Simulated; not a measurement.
# V2PrNi2, PBE: a self-consistent calculation at fixed positions

Program: an electronic-structure code (development build), plane waves with its own PAW datasets. The cell is a known structure type with other elements put in, at an estimated volume. It was generated, and needn't be a real material.

## Input

Lengths are in Å, energies in eV and positions fractional. Keys for the starting density, mixing and convergence are left out.

```yaml
crystal:
  lattice:
    - [0.0, 4.00654165, 0.0]
    - [4.00654165, 0.0, 0.0]
    - [2.00327083, 2.00327083, -4.58187733]
  atoms:
    - { symbol: V, position: [0.375, 0.375, 0.25] }
    - { symbol: V, position: [0.625, 0.625, 0.75] }
    - { symbol: Pr, position: [0.0, 0.0, 0.0] }
    - { symbol: Ni, position: [0.75, 0.25, 0.5] }
    - { symbol: Ni, position: [0.25, 0.75, 0.5] }
kpoints:
  mp_grid: { grid: [5, 5, 4], shift: [0.5, 0.5, 0.5] }
magnetization:
  spin_polarized: true
scf:
  occupations: { method: fermi_dirac }
hamiltonian:
  pseudopotentials: { kind: paw }
  xc: pbe
basis:
  ecutwfc: 420
```

## Result

- Free energy: -24437.6602 eV per cell, -4887.5320 eV per atom (its zero depends on the PAW datasets)
- Energy extrapolated to zero smearing: -24437.4747 eV per cell
- Valence electrons: 75
- k-points at the start of the run: 30
- Spin: collinear
- Total spin moment of the cell: about 1.6 μB

Electrons near each atom are the smooth valence density's integral over a sphere (radii in Å: V 1.40, Pr 1.40, Ni 1.38). The spheres may overlap, only waves up to 11 Å⁻¹ are summed, and the values aren't ionic charges. The spin moments are the program's own, from other spheres that don't overlap.

| Atom | Electrons | Spin moment, μB |
|---|---|---|
| V 1 | 12.70 | -0.13 |
| V 2 | 12.70 | -0.13 |
| Pr 3 | 10.64 | 1.74 |
| Ni 4 | 18.09 | -0.01 |
| Ni 5 | 18.09 | -0.01 |

Long-wave Fourier components of the smooth valence density, as its integral over the cell times exp(-iG·r), in electrons:

| h k l | d, Å | Re | Im |
|---|---|---|---|
| 0 0 1 | 4.582 | -22.8 | 0.00 |
| 0 1 0 | 3.671 | -6.27 | 0.00 |
| 0 1 1 | 3.671 | -6.27 | 0.00 |
| 1 0 0 | 3.671 | -6.27 | 0.00 |
| 1 0 1 | 3.671 | -6.27 | 0.00 |
| 1 1 1 | 2.833 | -5.33 | 0.00 |
| 1 -1 0 | 2.833 | -5.34 | 0.00 |
| 0 1 2 | 2.429 | 13.7 | 0.00 |
| 0 1 -1 | 2.429 | 13.7 | 0.00 |
| 1 0 2 | 2.429 | 13.7 | 0.00 |
| 1 0 -1 | 2.429 | 13.7 | 0.00 |
| 1 1 2 | 2.410 | 27.8 | 0.00 |
| 1 1 0 | 2.410 | 27.8 | 0.00 |
| 1 -1 1 | 2.410 | 27.8 | 0.00 |

This state isn't known to be the ground state. An open f shell has many self-consistent states, and a run often ends in a higher one.
